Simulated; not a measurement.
# O2Co3Zn, r2SCAN: a self-consistent calculation at fixed positions

Program: an electronic-structure code (development build), plane waves with its own PAW datasets. The cell is a known structure type with other elements put in, at an estimated volume. It was generated, and needn't be a real material.

## Input

Lengths are in Å, energies in eV and positions fractional. Keys for the starting density, mixing and convergence are left out.

```yaml
crystal:
  lattice:
    - [2.396393, 4.15067, 0.0]
    - [-2.396393, 4.15067, 0.0]
    - [0.0, 0.0, 2.887508]
  atoms:
    - { symbol: O, position: [0.3333, 0.3334, 0.0] }
    - { symbol: O, position: [0.6666, 0.6667, 0.0] }
    - { symbol: Co, position: [0.5, 0.5, 0.5] }
    - { symbol: Co, position: [0.5, 0.0, 0.5] }
    - { symbol: Co, position: [0.0, 0.5, 0.5] }
    - { symbol: Zn, position: [0.0, 0.0, 0.0] }
kpoints:
  mp_grid: { grid: [4, 4, 6], shift: [0.0, 0.0, 0.5] }
magnetization:
  spin_polarized: false
scf:
  occupations: { method: fermi_dirac }
  lower_state_search: "off"
hamiltonian:
  pseudopotentials: { kind: paw }
  xc: r2scan
basis:
  ecutwfc: 500
```

## Result

- Free energy: -19852.1136 eV per cell, -3308.6856 eV per atom (its zero depends on the PAW datasets)
- Energy extrapolated to zero smearing: -19852.0053 eV per cell
- Valence electrons: 75
- k-points at the start of the run: 21
- Spin: not polarised

Electrons near each atom are the smooth valence density's integral over a sphere (radii in Å: O 0.95, Co 1.39, Zn 1.40). The spheres may overlap, only waves up to 11 Å⁻¹ are summed, and the values aren't ionic charges.

| Atom | Electrons |
|---|---|
| O 1 | 5.77 |
| O 2 | 5.77 |
| Co 3 | 17.37 |
| Co 4 | 17.37 |
| Co 5 | 17.37 |
| Zn 6 | 11.24 |

Long-wave Fourier components of the smooth valence density, as its integral over the cell times exp(-iG·r), in electrons:

| h k l | d, Å | Re | Im |
|---|---|---|---|
| 0 1 0 | 4.151 | -9.59 | 0.00 |
| 1 0 0 | 4.151 | -9.59 | 0.00 |
| 1 1 0 | 4.151 | -9.59 | 0.00 |
| 0 0 1 | 2.888 | -20.6 | 0.00 |
| 1 -1 0 | 2.396 | 3.53 | 0.00 |
| 1 2 0 | 2.396 | 3.53 | 0.00 |
| 2 1 0 | 2.396 | 3.53 | 0.00 |
| 0 1 1 | 2.370 | 14.5 | 0.00 |
| 0 1 -1 | 2.370 | 14.5 | 0.00 |
| 1 0 1 | 2.370 | 14.5 | 0.00 |
| 1 0 -1 | 2.370 | 14.5 | 0.00 |
| 1 1 1 | 2.370 | 14.5 | 0.00 |
| 1 1 -1 | 2.370 | 14.5 | 0.00 |
| 0 2 0 | 2.075 | 33.2 | 0.00 |

This state isn't known to be the ground state.
